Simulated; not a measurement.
# Cu2H4O4, PBE +U: a self-consistent calculation at fixed positions

Program: an electronic-structure code (development build), plane waves with its own PAW datasets. The cell is a known structure type with other elements put in, at an estimated volume. It was generated, and needn't be a real material.

## Input

Lengths are in Å, energies in eV and positions fractional. Keys for the starting density, mixing and convergence are left out.

```yaml
crystal:
  lattice:
    - [-0.082821, 0.0, 3.120953]
    - [5.194862, 0.0, 0.0]
    - [2.556021, 4.688124, 1.560476]
  atoms:
    - { symbol: Cu, position: [0.84746, 0.84746, 0.30508] }
    - { symbol: Cu, position: [0.15254, 0.15254, 0.69492] }
    - { symbol: H, position: [0.162532, 0.675914, 0.67609] }
    - { symbol: H, position: [0.838622, 0.352004, 0.32391] }
    - { symbol: H, position: [0.832, 0.5, 0.0] }
    - { symbol: O, position: [0.489, 0.115, 0.0] }
    - { symbol: O, position: [0.2154, 0.5994, 0.5592] }
    - { symbol: O, position: [0.7746, 0.1586, 0.4408] }
    - { symbol: H, position: [0.25, 0.666, 0.0] }
    - { symbol: O, position: [0.942, 0.687, 0.0] }
kpoints:
  mp_grid: { grid: [6, 4, 4], shift: [0.0, 0.5, 0.5] }
magnetization:
  spin_polarized: true
scf:
  occupations: { method: fermi_dirac }
hamiltonian:
  pseudopotentials: { kind: paw }
  xc: pbe
  hubbard:
    projectors: all-electron-ortho-atomic
    sites: [{ species: Cu, l: d, u: 7.69, j: 0.7 }]
    double_counting: amf
basis:
  ecutwfc: 420
```

## Result

- Free energy: -15580.6637 eV per cell, -1558.0664 eV per atom (its zero depends on the PAW datasets)
- Energy extrapolated to zero smearing: -15580.6637 eV per cell
- Valence electrons: 66
- k-points at the start of the run: 48
- Spin: collinear
- Total spin moment of the cell: about 0.0 μB

Electrons near each atom are the smooth valence density's integral over a sphere (radii in Å: Cu 1.40, H 0.66, O 0.95). The spheres may overlap, only waves up to 11 Å⁻¹ are summed, and the values aren't ionic charges. The spin moments are the program's own, from other spheres that don't overlap.

| Atom | Electrons | Spin moment, μB |
|---|---|---|
| Cu 1 | 18.52 | 0.85 |
| Cu 2 | 18.52 | -0.85 |
| H 3 | 1.32 | 0.00 |
| H 4 | 1.32 | 0.00 |
| H 5 | 0.92 | 0.00 |
| O 6 | 5.59 | 0.00 |
| O 7 | 5.97 | 0.02 |
| O 8 | 5.97 | -0.02 |
| H 9 | 1.04 | 0.00 |
| O 10 | 6.02 | 0.00 |

Long-wave Fourier components of the smooth valence density, as its integral over the cell times exp(-iG·r), in electrons:

| h k l | d, Å | Re | Im |
|---|---|---|---|
| 0 0 1 | 4.688 | -9.80 | 0.00 |
| 0 1 1 | 4.543 | 17.8 | 0.49 |
| 0 1 0 | 4.543 | 17.8 | 0.49 |
| 1 0 0 | 2.961 | 18.6 | 1.26 |
| 1 0 1 | 2.961 | 18.6 | 1.26 |
| 1 -1 0 | 2.707 | 16.4 | -1.89 |
| 0 1 2 | 2.678 | -21.3 | 4.46 |
| 0 1 -1 | 2.678 | -21.3 | 4.46 |
| 1 1 1 | 2.644 | 14.3 | -0.38 |
| 0 2 1 | 2.596 | 25.9 | 0.87 |
| 1 -1 1 | 2.344 | -6.30 | -11.0 |
| 1 -1 -1 | 2.344 | -6.30 | -11.0 |
| 0 0 2 | 2.344 | -6.47 | 0.00 |
| 1 1 2 | 2.303 | -8.61 | 9.54 |

This state isn't known to be the ground state.
